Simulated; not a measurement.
# As2, PBE: a self-consistent calculation at fixed positions

Program: an electronic-structure code (development build), plane waves with its own PAW datasets. The cell is strained, with displaced atoms. It was generated, and needn't be a real material.

## Input

Lengths are in Å, energies in eV and positions fractional. Keys for the starting density, mixing and convergence are left out.

```yaml
crystal:
  lattice:
    - [1.948963, 3.405129, 0.049787]
    - [-1.954792, 3.408494, 0.043916]
    - [0.007433, -2.220619, 3.527016]
  atoms:
    - { symbol: As, position: [0.223704, 0.235409, 0.6876] }
    - { symbol: As, position: [0.786508, 0.762164, 0.325127] }
kpoints:
  mp_grid: { grid: [6, 6, 5], shift: [0.5, 0.5, 0.5] }
magnetization:
  spin_polarized: false
scf:
  occupations: { method: fermi_dirac, width: 0.031 }
  lower_state_search: "off"
hamiltonian:
  pseudopotentials: { kind: paw }
  xc: pbe
basis:
  ecutwfc: 420
```

## Result

- Free energy: -9712.2125 eV per cell, -4856.1063 eV per atom (its zero depends on the PAW datasets)
- Energy extrapolated to zero smearing: -9712.2125 eV per cell
- Valence electrons: 30
- k-points at the start of the run: 90
- Spin: not polarised

Electrons near each atom are the smooth valence density's integral over a sphere (radii in Å: As 1.40). The spheres may overlap, only waves up to 11 Å⁻¹ are summed, and the values aren't ionic charges.

| Atom | Electrons |
|---|---|
| As 1 | 13.86 |
| As 2 | 13.86 |

Long-wave Fourier components of the smooth valence density, as its integral over the cell times exp(-iG·r), in electrons:

| h k l | d, Å | Re | Im |
|---|---|---|---|
| 0 0 1 | 3.557 | -9.20 | 0.37 |
| 1 0 0 | 3.241 | 4.11 | -0.13 |
| 0 1 0 | 3.241 | 1.77 | 0.01 |
| 1 1 -1 | 3.219 | 3.14 | 0.05 |
| 1 1 0 | 2.908 | -18.8 | 0.46 |
| 0 1 -1 | 2.847 | -18.1 | -0.86 |
| 1 0 -1 | 2.837 | -18.7 | -0.15 |
| 1 0 1 | 2.112 | 12.1 | -0.88 |
| 0 1 1 | 2.108 | 13.1 | -0.42 |
| 1 1 -2 | 2.072 | 12.3 | 0.68 |
| 1 2 -1 | 1.964 | 14.0 | 0.32 |
| 2 1 -1 | 1.961 | 14.0 | -0.23 |
| 1 -1 0 | 1.952 | 13.8 | -0.55 |
| 1 1 1 | 1.832 | 8.47 | -0.55 |

This state isn't known to be the ground state.
